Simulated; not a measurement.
# Zn, BLYP: a self-consistent calculation at fixed positions

Program: an electronic-structure code (development build), plane waves with its own PAW datasets. The cell is a known structure type with other elements put in, then strained and with its atoms displaced. It was generated, and needn't be a real material.

## Input

Lengths are in Å, energies in eV and positions fractional. Keys for the starting density, mixing and convergence are left out.

```yaml
crystal:
  lattice:
    - [-1.561442, 1.53118, 1.552624]
    - [1.549396, -1.551049, 1.560447]
    - [1.565273, 1.55488, -1.572493]
  atoms:
    - { symbol: Zn, position: [0.987781, 0.960018, 0.975024] }
kpoints:
  mp_grid: { grid: [8, 8, 8], shift: [0.5, 0.5, 0.0] }
magnetization:
  spin_polarized: false
scf:
  occupations: { method: fermi_dirac, width: 0.0667 }
  lower_state_search: "off"
hamiltonian:
  pseudopotentials: { kind: paw }
  xc: blyp
basis:
  ecutwfc: 420
```

## Result

- Free energy: -3328.3064 eV per cell, -3328.3064 eV per atom (its zero depends on the PAW datasets)
- Energy extrapolated to zero smearing: -3328.3044 eV per cell
- Valence electrons: 12
- k-points at the start of the run: 256
- Spin: not polarised

Electrons near each atom are the smooth valence density's integral over a sphere (radii in Å: Zn 1.40). The spheres may overlap, only waves up to 11 Å⁻¹ are summed, and the values aren't ionic charges.

| Atom | Electrons |
|---|---|
| Zn 1 | 11.27 |

Long-wave Fourier components of the smooth valence density, as its integral over the cell times exp(-iG·r), in electrons:

| h k l | d, Å | Re | Im |
|---|---|---|---|
| 1 0 -1 | 2.210 | 6.87 | -0.55 |
| 0 1 -1 | 2.206 | 6.85 | 0.65 |
| 0 0 1 | 2.195 | 6.77 | 1.07 |
| 0 1 0 | 2.193 | 6.63 | 1.70 |
| 1 -1 0 | 2.189 | 6.73 | -1.19 |
| 1 0 0 | 2.178 | 6.78 | 0.52 |
| 1 -1 -1 | 1.557 | 4.77 | -1.64 |
| 1 1 -1 | 1.556 | 4.96 | 0.86 |
| 1 -1 1 | 1.543 | 4.99 | -0.09 |
| 1 1 -2 | 1.278 | 3.97 | 0.06 |
| 1 0 -2 | 1.276 | 3.85 | -0.93 |
| 0 1 -2 | 1.272 | 3.93 | -0.25 |
| 0 2 -1 | 1.271 | 3.71 | 1.33 |
| 2 -1 -1 | 1.269 | 3.81 | -0.99 |

This state isn't known to be the ground state.
